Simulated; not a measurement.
# Nd2Pt2Si4, PBE +U: a self-consistent calculation at fixed positions

Program: an electronic-structure code (development build), plane waves with its own PAW datasets. The cell is a known structure type with other elements put in, at an estimated volume. It was generated, and needn't be a real material.

## Input

Lengths are in Å, energies in eV and positions fractional. Keys for the starting density, mixing and convergence are left out.

```yaml
crystal:
  lattice:
    - [4.28165238, 0.0, 0.0]
    - [2.14082619, -8.34662696, 0.0]
    - [0.0, 0.0, -4.23172703]
  atoms:
    - { symbol: Nd, position: [0.107, 0.786, 0.75] }
    - { symbol: Nd, position: [0.893, 0.214, 0.25] }
    - { symbol: Pt, position: [0.316, 0.368, 0.75] }
    - { symbol: Pt, position: [0.684, 0.632, 0.25] }
    - { symbol: Si, position: [0.749, 0.502, 0.75] }
    - { symbol: Si, position: [0.251, 0.498, 0.25] }
    - { symbol: Si, position: [0.457, 0.086, 0.75] }
    - { symbol: Si, position: [0.543, 0.914, 0.25] }
kpoints:
  mp_grid: { grid: [4, 2, 4], shift: [0.0, 0.0, 0.0] }
magnetization:
  spin_polarized: false
scf:
  occupations: { method: fermi_dirac }
hamiltonian:
  pseudopotentials: { kind: paw }
  xc: pbe
  hubbard:
    projectors: all-electron-ortho-atomic
    sites: [{ species: Nd, l: f, u_eff: 2.66 }]
basis:
  ecutwfc: 420
```

## Result

- Free energy: -42252.2779 eV per cell, -5281.5347 eV per atom (its zero depends on the PAW datasets)
- Energy extrapolated to zero smearing: -42252.1453 eV per cell
- Valence electrons: 80
- k-points at the start of the run: 20 (the crystal's symmetry wasn't imposed)
- Spin: not polarised

Electrons near each atom are the smooth valence density's integral over a sphere (radii in Å: Nd 1.40, Pt 1.40, Si 1.40). The spheres may overlap, only waves up to 11 Å⁻¹ are summed, and the values aren't ionic charges.

| Atom | Electrons |
|---|---|
| Nd 1 | 11.53 |
| Nd 2 | 11.53 |
| Pt 3 | 17.46 |
| Pt 4 | 17.46 |
| Si 5 | 3.91 |
| Si 6 | 3.91 |
| Si 7 | 3.45 |
| Si 8 | 3.45 |

Eigenvalues of the Hubbard occupation matrices (for one spin):

- Nd 1 4f: 0.00 0.01 0.01 0.01 0.02 0.63 0.96
- Nd 2 4f: 0.00 0.01 0.01 0.01 0.02 0.63 0.96

Long-wave Fourier components of the smooth valence density, as its integral over the cell times exp(-iG·r), in electrons:

| h k l | d, Å | Re | Im |
|---|---|---|---|
| 0 1 0 | 8.347 | -18.0 | 0.00 |
| 0 2 0 | 4.173 | -12.7 | 0.00 |
| 1 0 0 | 4.147 | -0.82 | 0.00 |
| 1 1 0 | 4.147 | -0.83 | 0.00 |
| 0 1 1 | 3.774 | 4.63 | 0.00 |
| 0 1 -1 | 3.774 | -4.63 | 0.00 |
| 1 2 0 | 3.393 | 14.4 | 0.00 |
| 1 -1 0 | 3.393 | 14.4 | 0.00 |
| 0 2 1 | 2.971 | -25.1 | 0.00 |
| 0 2 -1 | 2.971 | 25.1 | 0.00 |
| 1 0 1 | 2.962 | 26.0 | 0.00 |
| 1 0 -1 | 2.962 | -26.0 | 0.00 |
| 1 1 1 | 2.962 | -26.0 | 0.00 |
| 1 1 -1 | 2.962 | 26.0 | 0.00 |

This state isn't known to be the ground state.
